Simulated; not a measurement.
# SnYbNi2, PBE +U: a self-consistent calculation at fixed positions

Program: an electronic-structure code (development build), plane waves with its own PAW datasets. The cell is strained, with displaced atoms. It was generated, and needn't be a real material.

## Input

Lengths are in Å, energies in eV and positions fractional. Keys for the starting density, mixing and convergence are left out.

```yaml
crystal:
  lattice:
    - [-0.012029, 3.191982, 3.23752]
    - [3.194204, -0.029364, 3.254856]
    - [3.150562, 3.165676, 0.014277]
  atoms:
    - { symbol: Sn, position: [0.998188, 0.978165, 0.011207] }
    - { symbol: Yb, position: [0.512175, 0.49595, 0.50403], spin: 1.0 }
    - { symbol: Ni, position: [0.260247, 0.24159, 0.249323], spin: 2.0 }
    - { symbol: Ni, position: [0.73916, 0.734423, 0.755519], spin: 2.0 }
kpoints:
  mp_grid: { grid: [5, 5, 5], shift: [0.5, 0.0, 0.5] }
magnetization:
  spin_polarized: true
scf:
  occupations: { method: fermi_dirac }
hamiltonian:
  pseudopotentials: { kind: paw }
  xc: pbe
  hubbard:
    projectors: all-electron-ortho-atomic
    sites: [{ species: Ni, l: d, u: 3.18, j: 0.58 }]
basis:
  ecutwfc: 420
```

## Result

- Free energy: -31497.6001 eV per cell, -7874.4000 eV per atom (its zero depends on the PAW datasets)
- Energy extrapolated to zero smearing: -31497.4977 eV per cell
- Valence electrons: 74
- k-points at the start of the run: 63
- Spin: collinear
- Total spin moment of the cell: about 0.2 μB

Electrons near each atom are the smooth valence density's integral over a sphere (radii in Å: Sn 1.40, Yb 1.40, Ni 1.38). The spheres may overlap, only waves up to 11 Å⁻¹ are summed, and the values aren't ionic charges. The spin moments are the program's own, from other spheres that don't overlap.

| Atom | Electrons | Spin moment, μB |
|---|---|---|
| Sn 1 | 12.39 | 0.00 |
| Yb 2 | 22.26 | 0.21 |
| Ni 3 | 17.67 | 0.01 |
| Ni 4 | 17.67 | 0.01 |

Long-wave Fourier components of the smooth valence density, as its integral over the cell times exp(-iG·r), in electrons:

| h k l | d, Å | Re | Im |
|---|---|---|---|
| 0 1 0 | 3.734 | -9.55 | 0.80 |
| 1 0 0 | 3.707 | -10.7 | 1.51 |
| 1 1 1 | 3.688 | -6.66 | 2.28 |
| 0 0 1 | 3.666 | -8.19 | -0.21 |
| 1 1 0 | 3.239 | -2.44 | -1.77 |
| 1 0 1 | 3.193 | -2.64 | -1.87 |
| 0 1 1 | 3.178 | -2.56 | -1.12 |
| 1 2 1 | 2.280 | 42.3 | 3.80 |
| 0 1 -1 | 2.275 | 42.5 | 4.03 |
| 2 1 1 | 2.273 | 42.3 | -0.02 |
| 1 -1 0 | 2.272 | 42.5 | -3.83 |
| 1 0 -1 | 2.257 | 42.3 | 0.20 |
| 1 1 2 | 2.233 | 42.0 | -0.22 |
| 1 2 0 | 1.956 | -4.45 | 2.07 |

This state isn't known to be the ground state.
